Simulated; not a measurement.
# O10Pb4Cr2, a composed functional: a self-consistent calculation at fixed positions

Program: an electronic-structure code (development build), plane waves with its own PAW datasets. The cell is a slab in vacuum. It was generated, and needn't be a real material.

## Input

Lengths are in Å, energies in eV and positions fractional. Keys for the starting density, mixing and convergence are left out.

```yaml
crystal:
  lattice:
    - [7.323901, 0.0, 0.0]
    - [3.130382, -7.156941, 0.0]
    - [0.0, 0.0, 21.41539684]
  atoms:
    - { symbol: O, position: [0.791126, 0.673242, 0.39691069] }
    - { symbol: O, position: [0.278817, 0.16721, 0.47383674] }
    - { symbol: O, position: [0.343999, 0.989321, 0.60308931] }
    - { symbol: O, position: [0.861729, 0.498184, 0.5265409] }
    - { symbol: Pb, position: [0.909569, 0.234054, 0.41398088] }
    - { symbol: Pb, position: [0.220932, 0.427071, 0.58937746] }
    - { symbol: Pb, position: [0.800572, 0.869441, 0.51106868] }
    - { symbol: Pb, position: [0.328528, 0.800707, 0.49543928] }
    - { symbol: Cr, position: [0.777448, 0.386437, 0.57932463] }
    - { symbol: Cr, position: [0.359624, 0.280408, 0.41402914] }
    - { symbol: O, position: [0.045886, 0.915551, 0.43664068] }
    - { symbol: O, position: [0.09158, 0.766336, 0.55955682] }
    - { symbol: O, position: [0.608353, 0.14549, 0.3979934] }
    - { symbol: O, position: [0.532815, 0.502237, 0.60149591] }
    - { symbol: O, position: [0.808227, 0.173642, 0.54964422] }
    - { symbol: O, position: [0.330373, 0.498096, 0.45289883] }
kpoints:
  mp_grid: { grid: [3, 3, 1], shift: [0.0, 0.0, 0.0] }
magnetization:
  spin_polarized: false
scf:
  occupations: { method: cold, width: 0.0215 }
  lower_state_search: "off"
hamiltonian:
  pseudopotentials: { kind: paw }
  xc: { exchange: r2scan, correlation: pbesol }
efield:
  axis: 3
  dipole_correction: true
basis:
  ecutwfc: 500
```

## Result

- Free energy: -60194.1861 eV per cell, -3762.1366 eV per atom (its zero depends on the PAW datasets)
- Energy extrapolated to zero smearing: -60194.1856 eV per cell
- Valence electrons: 144
- k-points at the start of the run: 5
- Spin: not polarised

Electrons near each atom are the smooth valence density's integral over a sphere (radii in Å: O 0.95, Pb 1.40, Cr 1.40). The spheres may overlap, only waves up to 11 Å⁻¹ are summed, and the values aren't ionic charges.

| Atom | Electrons |
|---|---|
| O 1 | 5.24 |
| O 2 | 5.56 |
| O 3 | 5.26 |
| O 4 | 5.65 |
| Pb 5 | 11.69 |
| Pb 6 | 11.64 |
| Pb 7 | 11.76 |
| Pb 8 | 11.76 |
| Cr 9 | 15.08 |
| Cr 10 | 14.34 |
| O 11 | 5.54 |
| O 12 | 5.57 |
| O 13 | 5.59 |
| O 14 | 5.62 |
| O 15 | 5.63 |
| O 16 | 5.54 |

Long-wave Fourier components of the smooth valence density, as its integral over the cell times exp(-iG·r), in electrons:

| h k l | d, Å | Re | Im |
|---|---|---|---|
| 0 0 1 | 21.415 | -128 | 0.26 |
| 0 0 2 | 10.708 | 87.4 | -0.70 |
| 0 1 0 | 7.157 | -8.78 | -17.7 |
| 0 0 3 | 7.138 | -36.0 | 1.41 |
| 0 1 1 | 6.788 | 0.40 | 3.07 |
| 0 1 -1 | 6.788 | 12.3 | 23.0 |
| 1 0 0 | 6.710 | 4.81 | -1.87 |
| 1 0 1 | 6.403 | -4.27 | 1.73 |
| 1 0 -1 | 6.403 | -6.65 | 2.16 |
| 1 1 0 | 6.319 | 6.98 | 4.26 |
| 1 1 1 | 6.061 | -0.45 | 0.63 |
| 1 1 -1 | 6.061 | -13.4 | -8.31 |
| 0 1 2 | 5.950 | 10.0 | 15.8 |
| 0 1 -2 | 5.950 | -9.99 | -17.6 |

This state isn't known to be the ground state.
